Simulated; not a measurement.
# H2YCuO8, a composed functional: a self-consistent calculation at fixed positions

Program: an electronic-structure code (development build), plane waves with its own PAW datasets. The cell is a known structure type with other elements put in, at an estimated volume, with no exact symmetry. It was generated, and needn't be a real material.

## Input

Lengths are in Å, energies in eV and positions fractional. Keys for the starting density, mixing and convergence are left out.

```yaml
crystal:
  lattice:
    - [5.65421, 0.0, 0.0]
    - [-2.133415, 5.342024, 0.0]
    - [-0.237031, -2.049406, 4.316336]
  atoms:
    - { symbol: H, position: [0.0378, 0.6125, 0.3775] }
    - { symbol: H, position: [0.3828, 0.5789, 0.8749] }
    - { symbol: "Y", position: [0.7507, 0.1037, 0.7059] }
    - { symbol: Cu, position: [0.2038, 0.0928, 0.1258] }
    - { symbol: O, position: [0.9192, 0.8457, 0.5909] }
    - { symbol: O, position: [0.792, 0.3602, 0.0704] }
    - { symbol: O, position: [0.3832, 0.7773, 0.6526] }
    - { symbol: O, position: [0.2654, 0.4094, 0.0999] }
    - { symbol: O, position: [0.0349, 0.3938, 0.5848] }
    - { symbol: O, position: [0.2332, 0.82, 0.1969] }
    - { symbol: O, position: [0.4926, 0.3578, 0.6294] }
    - { symbol: O, position: [0.6829, 0.844, 0.087] }
kpoints:
  mp_grid: { grid: [4, 4, 4], shift: [0.0, 0.0, 0.5] }
magnetization:
  spin_polarized: false
scf:
  occupations: { method: cold, width: 0.0127 }
  lower_state_search: "off"
hamiltonian:
  pseudopotentials: { kind: paw }
  xc: { exchange: { rpw86: 0.52, b88: 0.48 }, correlation: pbe }
basis:
  ecutwfc: 420
```

## Result

- Free energy: -15091.9498 eV per cell, -1257.6625 eV per atom (its zero depends on the PAW datasets)
- Energy extrapolated to zero smearing: -15091.9497 eV per cell
- Valence electrons: 80
- k-points at the start of the run: 32
- Spin: not polarised

Electrons near each atom are the smooth valence density's integral over a sphere (radii in Å: H 0.66, Y 1.40, Cu 1.40, O 0.95). The spheres may overlap, only waves up to 11 Å⁻¹ are summed, and the values aren't ionic charges.

| Atom | Electrons |
|---|---|
| H 1 | 0.35 |
| H 2 | 0.37 |
| Y 3 | 10.07 |
| Cu 4 | 18.94 |
| O 5 | 5.42 |
| O 6 | 5.61 |
| O 7 | 5.30 |
| O 8 | 5.38 |
| O 9 | 5.33 |
| O 10 | 5.35 |
| O 11 | 5.23 |
| O 12 | 5.23 |

Long-wave Fourier components of the smooth valence density, as its integral over the cell times exp(-iG·r), in electrons:

| h k l | d, Å | Re | Im |
|---|---|---|---|
| 1 0 0 | 5.121 | 4.92 | -11.6 |
| 0 1 0 | 4.826 | 12.7 | -8.72 |
| 1 -1 0 | 4.615 | 5.21 | 0.43 |
| 0 0 1 | 4.316 | 9.04 | -3.88 |
| 0 1 -1 | 4.247 | 7.95 | -1.08 |
| 1 0 -1 | 3.733 | 17.1 | -3.68 |
| 1 -1 1 | 3.547 | -3.88 | -13.4 |
| 1 1 -1 | 3.048 | 9.98 | -20.4 |
| 1 0 1 | 2.990 | -16.0 | -12.8 |
| 1 1 0 | 2.946 | 0.95 | -7.30 |
| 1 -1 -1 | 2.866 | 17.2 | 3.60 |
| 2 -1 0 | 2.804 | -9.10 | -12.3 |
| 1 -2 1 | 2.742 | 8.54 | -11.8 |
| 0 1 1 | 2.694 | 4.84 | -11.8 |

This state isn't known to be the ground state.
